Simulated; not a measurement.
# CCl3, LC-ωPBE: a self-consistent calculation at fixed positions

Program: an electronic-structure code (development build), plane waves with its own PAW datasets. The system is an isolated atom, molecule or cluster in a periodic box.

## Input

Lengths are in Å, energies in eV and positions fractional. Keys for the starting density, mixing and convergence are left out.

```yaml
crystal:
  lattice:
    - [10.173329, 0.0, 0.0]
    - [0.0, 9.545503, 0.0]
    - [0.0, 0.0, 9.699318]
  atoms:
    - { symbol: C, position: [0.44512456, 0.436966457, 0.564812434], spin: 1.0 }
    - { symbol: Cl, position: [0.404483946, 0.398658052, 0.393774233], spin: 0.0 }
    - { symbol: Cl, position: [0.622746221, 0.443288399, 0.579747231], spin: 0.0 }
    - { symbol: Cl, position: [0.377253779, 0.601341948, 0.606225767], spin: 0.0 }
kpoints:
  mp_grid: { grid: [1, 1, 1], shift: [0, 0, 0] }
magnetization:
  spin_polarized: true
scf:
  occupations: { method: gaussian, width: 0.0861 }
hamiltonian:
  pseudopotentials: { kind: paw }
  xc: lc_wpbe
basis:
  ecutwfc: 420
```

## Result

- Free energy: -3493.4688 eV per cell, -873.3672 eV per atom (its zero depends on the PAW datasets)
- Valence electrons: 25
- k-points at the start of the run: 1
- Spin: collinear
- Total spin moment of the cell: about 1.0 μB

Electrons near each atom are the smooth valence density's integral over a sphere (radii in Å: C 1.06, Cl 1.28). The spheres may overlap, only waves up to 11 Å⁻¹ are summed, and the values aren't ionic charges. The spin moments are the program's own, from other spheres that don't overlap.

| Atom | Electrons | Spin moment, μB |
|---|---|---|
| C 1 | 3.87 | 0.43 |
| Cl 2 | 6.36 | 0.04 |
| Cl 3 | 6.29 | 0.04 |
| Cl 4 | 6.35 | 0.04 |

Long-wave Fourier components of the smooth valence density, as its integral over the cell times exp(-iG·r), in electrons:

| h k l | d, Å | Re | Im |
|---|---|---|---|
| 1 0 0 | 10.173 | -18.4 | -4.93 |
| 0 0 1 | 9.699 | -19.4 | 4.60 |
| 0 1 0 | 9.546 | -20.0 | -3.70 |
| 1 0 1 | 7.020 | 13.2 | 0.39 |
| 1 0 -1 | 7.020 | 15.4 | 6.44 |
| 1 1 0 | 6.961 | 16.3 | 6.49 |
| 1 -1 0 | 6.961 | 13.2 | 0.12 |
| 0 1 1 | 6.803 | 12.7 | -0.91 |
| 0 1 -1 | 6.803 | 18.5 | 7.13 |
| 1 1 1 | 5.655 | -9.64 | 0.92 |
| 1 1 -1 | 5.655 | -15.8 | -10.7 |
| 1 -1 1 | 5.655 | -11.5 | -0.03 |
| 1 -1 -1 | 5.655 | -9.29 | 0.84 |
| 2 0 0 | 5.087 | 4.70 | 6.92 |

This state isn't known to be the ground state.
